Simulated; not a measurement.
# HoSn3, r2SCAN: a self-consistent calculation at fixed positions

Program: an electronic-structure code (development build), plane waves with its own PAW datasets. The cell is strained, with displaced atoms. It was generated, and needn't be a real material.

## Input

Lengths are in Å, energies in eV and positions fractional. Keys for the starting density, mixing and convergence are left out.

```yaml
crystal:
  lattice:
    - [4.547605, -0.006699, -0.003775]
    - [-0.006699, 4.545887, -0.006337]
    - [-0.003775, -0.006337, 4.543773]
  atoms:
    - { symbol: Ho, position: [0.000708, 0.97805, 0.96871] }
    - { symbol: Sn, position: [0.043552, 0.553055, 0.516563] }
    - { symbol: Sn, position: [0.483396, 0.995328, 0.508286] }
    - { symbol: Sn, position: [0.547047, 0.464871, 0.006545] }
kpoints:
  mp_grid: { grid: [4, 4, 4], shift: [0.5, 0.0, 0.5] }
magnetization:
  spin_polarized: false
scf:
  occupations: { method: fermi_dirac, width: 0.0151 }
  lower_state_search: standard
hamiltonian:
  pseudopotentials: { kind: paw }
  xc: r2scan
basis:
  ecutwfc: 500
```

## Result

- Free energy: -29444.8011 eV per cell, -7361.2003 eV per atom (its zero depends on the PAW datasets)
- Energy extrapolated to zero smearing: -29444.7929 eV per cell
- Valence electrons: 63
- k-points at the start of the run: 32
- Spin: not polarised

Electrons near each atom are the smooth valence density's integral over a sphere (radii in Å: Ho 1.40, Sn 1.40). The spheres may overlap, only waves up to 11 Å⁻¹ are summed, and the values aren't ionic charges.

| Atom | Electrons |
|---|---|
| Ho 1 | 19.07 |
| Sn 2 | 12.38 |
| Sn 3 | 12.36 |
| Sn 4 | 12.31 |

Long-wave Fourier components of the smooth valence density, as its integral over the cell times exp(-iG·r), in electrons:

| h k l | d, Å | Re | Im |
|---|---|---|---|
| 1 0 0 | 4.548 | 6.29 | -0.94 |
| 0 1 0 | 4.546 | 6.84 | 3.82 |
| 0 0 1 | 4.544 | 5.89 | 4.56 |
| 1 -1 0 | 3.220 | 4.23 | -7.46 |
| 0 1 -1 | 3.218 | 5.56 | -5.76 |
| 1 0 -1 | 3.217 | 5.50 | 2.12 |
| 1 0 1 | 3.212 | 6.31 | 9.24 |
| 1 1 0 | 3.210 | 6.92 | 5.05 |
| 0 1 1 | 3.209 | 3.97 | -0.30 |
| 1 -1 1 | 2.628 | 32.8 | -3.28 |
| 1 -1 -1 | 2.626 | 32.1 | -5.30 |
| 1 1 -1 | 2.626 | 32.8 | -3.17 |
| 1 1 1 | 2.618 | 31.3 | -0.93 |
| 2 0 0 | 2.274 | 27.0 | -5.44 |

This state isn't known to be the ground state.
